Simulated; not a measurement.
# TeSc, BLYP: a self-consistent calculation at fixed positions

Program: an electronic-structure code (development build), plane waves with its own PAW datasets. The cell is a known structure type with other elements put in, at an estimated volume, with no exact symmetry. It was generated, and needn't be a real material.

## Input

Lengths are in Å, energies in eV and positions fractional. Keys for the starting density, mixing and convergence are left out.

```yaml
crystal:
  lattice:
    - [-0.03428374, 2.77661, 2.79846131]
    - [2.82757184, 0.02264252, 2.74153505]
    - [2.82834812, 2.72046002, 0.02186624]
  atoms:
    - { symbol: Te, position: [0.467368, 0.509966, 0.534279] }
    - { symbol: Sc, position: [0.979377, 0.110624, 0.972054] }
kpoints:
  mp_grid: { grid: [6, 6, 6], shift: [0.0, 0.5, 0.0] }
magnetization:
  spin_polarized: false
scf:
  occupations: { method: fermi_dirac, width: 0.125 }
  lower_state_search: "off"
hamiltonian:
  pseudopotentials: { kind: paw }
  xc: blyp
basis:
  ecutwfc: 420
```

## Result

- Free energy: -9139.9337 eV per cell, -4569.9669 eV per atom (its zero depends on the PAW datasets)
- Energy extrapolated to zero smearing: -9139.8976 eV per cell
- Valence electrons: 27
- k-points at the start of the run: 108
- Spin: not polarised

Electrons near each atom are the smooth valence density's integral over a sphere (radii in Å: Te 1.40, Sc 1.40). The spheres may overlap, only waves up to 11 Å⁻¹ are summed, and the values aren't ionic charges.

| Atom | Electrons |
|---|---|
| Te 1 | 14.56 |
| Sc 2 | 9.94 |

Long-wave Fourier components of the smooth valence density, as its integral over the cell times exp(-iG·r), in electrons:

| h k l | d, Å | Re | Im |
|---|---|---|---|
| 1 0 0 | 3.267 | -3.17 | -1.19 |
| 1 1 1 | 3.214 | -3.76 | -1.87 |
| 0 0 1 | 3.178 | -3.11 | 3.33 |
| 0 1 0 | 3.177 | -4.79 | -3.73 |
| 0 1 1 | 2.845 | 14.0 | -5.52 |
| 1 1 0 | 2.758 | 13.6 | -1.96 |
| 1 0 1 | 2.736 | 14.3 | 1.69 |
| 1 0 -1 | 1.992 | 9.49 | 2.25 |
| 1 -1 0 | 1.984 | 8.48 | 4.56 |
| 2 1 1 | 1.971 | 9.64 | -0.25 |
| 1 2 1 | 1.968 | 7.69 | -4.34 |
| 1 1 2 | 1.961 | 9.49 | -2.51 |
| 0 1 -1 | 1.915 | 8.04 | -2.08 |
| 1 -1 -1 | 1.721 | -1.60 | -0.26 |

This state isn't known to be the ground state.
